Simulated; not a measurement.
# PrO3Ba, LDA +U with spin-orbit coupling: a self-consistent calculation at fixed positions

Program: an electronic-structure code (development build), plane waves with its own PAW datasets. The cell is a known structure type with other elements put in, at an estimated volume. It was generated, and needn't be a real material.

## Input

Lengths are in Å, energies in eV and positions fractional. Keys for the starting density, mixing and convergence are left out.

```yaml
crystal:
  lattice:
    - [4.56769992, 0.0, 0.0]
    - [0.0, 4.56769992, 0.0]
    - [0.0, 0.0, 4.56769992]
  atoms:
    - { symbol: Pr, position: [0.0, 0.0, 0.0] }
    - { symbol: O, position: [0.5, 0.0, 0.0] }
    - { symbol: O, position: [0.0, 0.5, 0.0] }
    - { symbol: O, position: [0.0, 0.0, 0.5] }
    - { symbol: Ba, position: [0.5, 0.5, 0.5] }
kpoints:
  mp_grid: { grid: [4, 4, 4], shift: [0.5, 0.5, 0.5] }
magnetization:
  noncollinear: true
  spin_orbit: true
scf:
  occupations: { method: fermi_dirac, width: 0.0244 }
hamiltonian:
  pseudopotentials: { kind: paw_fr }
  xc: lda
  hubbard:
    projectors: all-electron-ortho-atomic
    sites: [{ species: Pr, l: f, u: 5.53, j: 0.52 }]
basis:
  ecutwfc: 420
```

## Result

- Free energy: -14212.2451 eV per cell, -2842.4490 eV per atom (its zero depends on the PAW datasets)
- Energy extrapolated to zero smearing: -14212.2447 eV per cell
- Valence electrons: 41
- k-points at the start of the run: 32 (the crystal's symmetry wasn't imposed)
- Spin: spinor wavefunctions, with every site's spin moment under 0.01 μB

Electrons near each atom are the smooth valence density's integral over a sphere (radii in Å: Pr 1.40, O 0.95, Ba 1.40). The spheres may overlap, only waves up to 11 Å⁻¹ are summed, and the values aren't ionic charges.

| Atom | Electrons |
|---|---|
| Pr 1 | 10.53 |
| O 2 | 5.57 |
| O 3 | 5.57 |
| O 4 | 5.57 |
| Ba 5 | 7.26 |

Eigenvalues of the Hubbard occupation matrices (spin and orbital together):

- Pr 1 4f: 0.00 0.00 0.03 0.03 0.03 0.03 0.04 0.04 0.06 0.06 0.09 0.09 0.76 0.76

Long-wave Fourier components of the smooth valence density, as its integral over the cell times exp(-iG·r), in electrons:

| h k l | d, Å | Re | Im |
|---|---|---|---|
| 0 0 1 | 4.568 | 8.12 | 0.00 |
| 0 1 0 | 4.568 | 8.12 | 0.00 |
| 1 0 0 | 4.568 | 8.12 | 0.00 |
| 0 1 1 | 3.230 | 5.21 | 0.00 |
| 0 1 -1 | 3.230 | 5.20 | 0.00 |
| 1 0 1 | 3.230 | 5.21 | 0.00 |
| 1 0 -1 | 3.230 | 5.20 | 0.00 |
| 1 1 0 | 3.230 | 5.21 | 0.00 |
| 1 -1 0 | 3.230 | 5.20 | 0.00 |
| 1 1 1 | 2.637 | -10.4 | 0.00 |
| 1 1 -1 | 2.637 | -10.4 | 0.00 |
| 1 -1 1 | 2.637 | -10.4 | 0.00 |
| 1 -1 -1 | 2.637 | -10.4 | 0.00 |
| 0 0 2 | 2.284 | 15.7 | 0.00 |

A later search on this cell and these settings reached a state 220 meV per atom lower, so the state above isn't the ground state. An open f shell has many self-consistent states, and a run often ends in a higher one.
